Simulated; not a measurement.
# Tm3GaSc, PBEsol: a self-consistent calculation at fixed positions

Program: an electronic-structure code (development build), plane waves with its own PAW datasets. The cell is a known structure type with other elements put in, at an estimated volume. It was generated, and needn't be a real material.

## Input

Lengths are in Å, energies in eV and positions fractional. Keys for the starting density, mixing and convergence are left out.

```yaml
crystal:
  lattice:
    - [4.94334183, 0.0, 0.0]
    - [0.0, 4.94334183, 0.0]
    - [0.0, 0.0, 4.94334183]
  atoms:
    - { symbol: Tm, position: [0.0, 0.5, 0.5] }
    - { symbol: Tm, position: [0.5, 0.0, 0.5] }
    - { symbol: Tm, position: [0.5, 0.5, 0.0] }
    - { symbol: Ga, position: [0.5, 0.5, 0.5] }
    - { symbol: Sc, position: [0.0, 0.0, 0.0] }
kpoints:
  mp_grid: { grid: [4, 4, 4], shift: [0.0, 0.0, 0.0] }
magnetization:
  spin_polarized: false
scf:
  occupations: { method: cold, width: 0.074 }
  lower_state_search: "off"
hamiltonian:
  pseudopotentials: { kind: paw }
  xc: pbesol
basis:
  ecutwfc: 420
```

## Result

- Free energy: -44237.4474 eV per cell, -8847.4895 eV per atom (its zero depends on the PAW datasets)
- Energy extrapolated to zero smearing: -44237.5012 eV per cell
- Valence electrons: 93
- k-points at the start of the run: 10
- Spin: not polarised

Electrons near each atom are the smooth valence density's integral over a sphere (radii in Å: Tm 1.40, Ga 1.40, Sc 1.40). The spheres may overlap, only waves up to 11 Å⁻¹ are summed, and the values aren't ionic charges.

| Atom | Electrons |
|---|---|
| Tm 1 | 21.11 |
| Tm 2 | 21.11 |
| Tm 3 | 21.11 |
| Ga 4 | 13.01 |
| Sc 5 | 9.35 |

Long-wave Fourier components of the smooth valence density, as its integral over the cell times exp(-iG·r), in electrons:

| h k l | d, Å | Re | Im |
|---|---|---|---|
| 0 0 1 | 4.943 | -22.2 | 0.00 |
| 0 1 0 | 4.943 | -22.2 | 0.00 |
| 1 0 0 | 4.943 | -22.2 | 0.00 |
| 0 1 1 | 3.495 | -0.13 | 0.00 |
| 0 1 -1 | 3.495 | -0.13 | 0.00 |
| 1 0 1 | 3.495 | -0.13 | 0.00 |
| 1 0 -1 | 3.495 | -0.13 | 0.00 |
| 1 1 0 | 3.495 | -0.13 | 0.00 |
| 1 -1 0 | 3.495 | -0.13 | 0.00 |
| 1 1 1 | 2.854 | 43.0 | 0.00 |
| 1 1 -1 | 2.854 | 43.0 | 0.00 |
| 1 -1 1 | 2.854 | 43.0 | 0.00 |
| 1 -1 -1 | 2.854 | 43.0 | 0.00 |
| 0 0 2 | 2.472 | 55.0 | 0.00 |

This state isn't known to be the ground state.
